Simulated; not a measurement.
# N2Zn2S2O2, PBE: a self-consistent calculation at fixed positions

Program: an electronic-structure code (development build), plane waves with its own PAW datasets. The cell is a known structure type with other elements put in, then strained and with its atoms displaced. It was generated, and needn't be a real material.

## Input

Lengths are in Å, energies in eV and positions fractional. Keys for the starting density, mixing and convergence are left out.

```yaml
crystal:
  lattice:
    - [3.451268, 0.005811, 0.004046]
    - [1.716207, -5.598963, 0.005926]
    - [-0.006248, 0.003715, -5.332744]
  atoms:
    - { symbol: "N", position: [0.392232, 0.216667, 0.756716] }
    - { symbol: "N", position: [0.599866, 0.802875, 0.253785] }
    - { symbol: Zn, position: [0.104169, 0.793386, 0.742646] }
    - { symbol: Zn, position: [0.880106, 0.206376, 0.280552] }
    - { symbol: S, position: [0.710925, 0.598095, 0.743278] }
    - { symbol: S, position: [0.296375, 0.389069, 0.25431] }
    - { symbol: O, position: [0.978737, 0.009404, 0.002032] }
    - { symbol: O, position: [0.01804, 0.00961, 0.485407] }
kpoints:
  mp_grid: { grid: [5, 3, 4], shift: [0.5, 0.5, 0.0] }
magnetization:
  spin_polarized: false
scf:
  occupations: { method: fermi_dirac }
  lower_state_search: "off"
hamiltonian:
  pseudopotentials: { kind: paw }
  xc: pbe
basis:
  ecutwfc: 420
```

## Result

- Free energy: -10325.9160 eV per cell, -1290.7395 eV per atom (its zero depends on the PAW datasets)
- Energy extrapolated to zero smearing: -10325.8027 eV per cell
- Valence electrons: 58
- k-points at the start of the run: 31
- Spin: not polarised

Electrons near each atom are the smooth valence density's integral over a sphere (radii in Å: N 1.02, Zn 1.40, S 1.32, O 0.95). The spheres may overlap, only waves up to 11 Å⁻¹ are summed, and the values aren't ionic charges.

| Atom | Electrons |
|---|---|
| N 1 | 4.06 |
| N 2 | 4.05 |
| Zn 3 | 12.68 |
| Zn 4 | 13.75 |
| S 5 | 5.45 |
| S 6 | 5.51 |
| O 7 | 5.51 |
| O 8 | 5.75 |

Long-wave Fourier components of the smooth valence density, as its integral over the cell times exp(-iG·r), in electrons:

| h k l | d, Å | Re | Im |
|---|---|---|---|
| 0 1 0 | 5.602 | 11.6 | -1.09 |
| 0 0 1 | 5.333 | -2.67 | -0.39 |
| 0 1 -1 | 3.865 | 14.7 | 2.14 |
| 0 1 1 | 3.860 | -15.5 | -0.06 |
| 1 0 0 | 3.301 | 15.6 | 0.65 |
| 1 1 0 | 3.295 | 16.0 | 0.44 |
| 1 0 -1 | 2.809 | -11.0 | -0.35 |
| 1 1 -1 | 2.807 | 6.86 | 2.30 |
| 1 0 1 | 2.805 | 8.12 | 0.44 |
| 0 2 0 | 2.801 | -9.49 | -0.33 |
| 1 1 1 | 2.800 | -9.96 | 1.18 |
| 0 0 2 | 2.666 | -16.8 | 3.16 |
| 1 -1 0 | 2.539 | 6.21 | 0.18 |
| 1 2 0 | 2.530 | 7.88 | -1.09 |

This state isn't known to be the ground state.
